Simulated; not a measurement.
# Pd2Cr4Se8, PBE: a self-consistent calculation at fixed positions

Program: an electronic-structure code (development build), plane waves with its own PAW datasets. The cell is a known structure type with other elements put in, then strained and with its atoms displaced. It was generated, and needn't be a real material.

## Input

Lengths are in Å, energies in eV and positions fractional. Keys for the starting density, mixing and convergence are left out.

```yaml
crystal:
  lattice:
    - [-0.103573, 5.159711, 5.323357]
    - [5.122097, -0.081179, 5.300964]
    - [5.058816, 5.074036, -0.017897]
  atoms:
    - { symbol: Pd, position: [0.004196, 0.996706, 0.967787] }
    - { symbol: Pd, position: [0.185598, 0.252938, 0.284615] }
    - { symbol: Cr, position: [0.591776, 0.592712, 0.689432] }
    - { symbol: Cr, position: [0.141515, 0.655671, 0.621226] }
    - { symbol: Cr, position: [0.60874, 0.599123, 0.124958] }
    - { symbol: Cr, position: [0.582004, 0.130905, 0.61547] }
    - { symbol: Se, position: [0.350634, 0.376276, 0.382058] }
    - { symbol: Se, position: [0.400868, 0.872426, 0.882641] }
    - { symbol: Se, position: [0.328395, 0.383583, 0.844825] }
    - { symbol: Se, position: [0.862029, 0.415341, 0.859941] }
    - { symbol: Se, position: [0.810816, 0.341022, 0.431277] }
    - { symbol: Se, position: [0.923828, 0.891771, 0.773787] }
    - { symbol: Se, position: [0.41826, 0.841592, 0.347744] }
    - { symbol: Se, position: [0.841167, 0.857751, 0.428909] }
kpoints:
  mp_grid: { grid: [3, 3, 3], shift: [0.0, 0.5, 0.0] }
magnetization:
  spin_polarized: false
scf:
  occupations: { method: fermi_dirac }
  lower_state_search: "off"
hamiltonian:
  pseudopotentials: { kind: paw }
  xc: pbe
basis:
  ecutwfc: 420
```

## Result

- Free energy: -71209.6543 eV per cell, -5086.4039 eV per atom (its zero depends on the PAW datasets)
- Energy extrapolated to zero smearing: -71209.3516 eV per cell
- Valence electrons: 220
- k-points at the start of the run: 14
- Spin: not polarised

Electrons near each atom are the smooth valence density's integral over a sphere (radii in Å: Pd 1.40, Cr 1.40, Se 1.40). The spheres may overlap, only waves up to 11 Å⁻¹ are summed, and the values aren't ionic charges.

| Atom | Electrons |
|---|---|
| Pd 1 | 17.39 |
| Pd 2 | 17.47 |
| Cr 3 | 13.31 |
| Cr 4 | 14.03 |
| Cr 5 | 13.46 |
| Cr 6 | 13.67 |
| Se 7 | 15.19 |
| Se 8 | 15.27 |
| Se 9 | 15.24 |
| Se 10 | 15.20 |
| Se 11 | 15.24 |
| Se 12 | 15.49 |
| Se 13 | 15.06 |
| Se 14 | 15.01 |

Long-wave Fourier components of the smooth valence density, as its integral over the cell times exp(-iG·r), in electrons:

| h k l | d, Å | Re | Im |
|---|---|---|---|
| 1 0 0 | 6.093 | -5.05 | -0.77 |
| 0 1 0 | 6.059 | -6.41 | 3.21 |
| 0 0 1 | 5.957 | -16.8 | 20.2 |
| 1 1 1 | 5.930 | -11.9 | -13.5 |
| 1 1 0 | 5.321 | 8.54 | -4.79 |
| 1 0 1 | 5.155 | -3.19 | 1.49 |
| 0 1 1 | 5.140 | -8.85 | 6.80 |
| 1 0 -1 | 3.711 | 20.6 | -14.3 |
| 2 1 1 | 3.704 | 23.5 | 23.9 |
| 0 1 -1 | 3.701 | 21.4 | 4.18 |
| 1 -1 0 | 3.700 | 27.2 | 6.53 |
| 1 2 1 | 3.683 | 23.7 | 6.17 |
| 1 1 2 | 3.583 | 31.8 | -6.18 |
| 2 1 0 | 3.206 | 32.8 | 41.2 |

This state isn't known to be the ground state.
